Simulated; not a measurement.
# YPd2Si2, PBE +U with spin-orbit coupling: a self-consistent calculation at fixed positions

Program: an electronic-structure code (development build), plane waves with its own PAW datasets. The cell is strained, with displaced atoms. It was generated, and needn't be a real material.

## Input

Lengths are in Å, energies in eV and positions fractional. Keys for the starting density, mixing and convergence are left out.

```yaml
crystal:
  lattice:
    - [-0.026714, 4.122002, -0.108779]
    - [4.08264, -0.026714, 0.032813]
    - [1.988818, 2.177414, -4.954118]
  atoms:
    - { symbol: "Y", position: [0.002491, 0.94383, 0.022482] }
    - { symbol: Pd, position: [0.753334, 0.238934, 0.489028], spin: 1, spin_axis: [0.34496, 0.37767, -0.85928] }
    - { symbol: Pd, position: [0.222545, 0.730974, 0.513429], spin: 1, spin_axis: [0.34496, 0.37767, -0.85928] }
    - { symbol: Si, position: [0.393919, 0.390723, 0.265764] }
    - { symbol: Si, position: [0.575727, 0.577496, 0.787223] }
kpoints:
  mp_grid: { grid: [5, 5, 4], shift: [0.0, 0.5, 0.0] }
magnetization:
  noncollinear: true
  spin_orbit: true
scf:
  occupations: { method: fermi_dirac }
hamiltonian:
  pseudopotentials: { kind: paw_fr }
  xc: pbe
  hubbard:
    sites: [{ species: Pd, l: d, u_eff: 1.68 }]
    projectors: all-electron-ortho-atomic
basis:
  ecutwfc: 420
```

## Result

- Free energy: -19073.9473 eV per cell, -3814.7895 eV per atom (its zero depends on the PAW datasets)
- Energy extrapolated to zero smearing: -19073.9104 eV per cell
- Valence electrons: 55
- k-points at the start of the run: 100
- Spin: spinor wavefunctions, with every site's spin moment under 0.01 μB

Electrons near each atom are the smooth valence density's integral over a sphere (radii in Å: Y 1.40, Pd 1.40, Si 1.40). The spheres may overlap, only waves up to 11 Å⁻¹ are summed, and the values aren't ionic charges.

| Atom | Electrons |
|---|---|
| Y 1 | 8.90 |
| Pd 2 | 17.70 |
| Pd 3 | 17.71 |
| Si 4 | 4.01 |
| Si 5 | 3.66 |

Eigenvalues of the Hubbard occupation matrices (spin and orbital together):

- Pd 2 4d: 0.92 0.92 0.92 0.92 0.93 0.93 0.95 0.95 0.95 0.95
- Pd 3 4d: 0.92 0.92 0.92 0.92 0.93 0.93 0.95 0.95 0.95 0.95

Long-wave Fourier components of the smooth valence density, as its integral over the cell times exp(-iG·r), in electrons:

| h k l | d, Å | Re | Im |
|---|---|---|---|
| 0 0 1 | 4.911 | -21.9 | -0.97 |
| 1 0 1 | 3.870 | 3.87 | -0.95 |
| 0 1 0 | 3.790 | 2.48 | 1.95 |
| 0 1 1 | 3.749 | 2.84 | 1.42 |
| 1 0 0 | 3.728 | 6.15 | -0.20 |
| 1 -1 0 | 2.917 | -16.1 | -1.39 |
| 1 1 1 | 2.881 | -15.6 | -2.67 |
| 1 0 2 | 2.631 | 4.05 | -1.63 |
| 0 1 -1 | 2.573 | 6.39 | 2.39 |
| 1 -1 1 | 2.563 | 24.0 | -2.63 |
| 0 1 2 | 2.535 | 7.52 | 0.30 |
| 1 1 2 | 2.514 | 23.4 | 3.35 |
| 1 0 -1 | 2.499 | 1.12 | 0.35 |
| 1 1 0 | 2.457 | 23.1 | 4.66 |

This state isn't known to be the ground state.
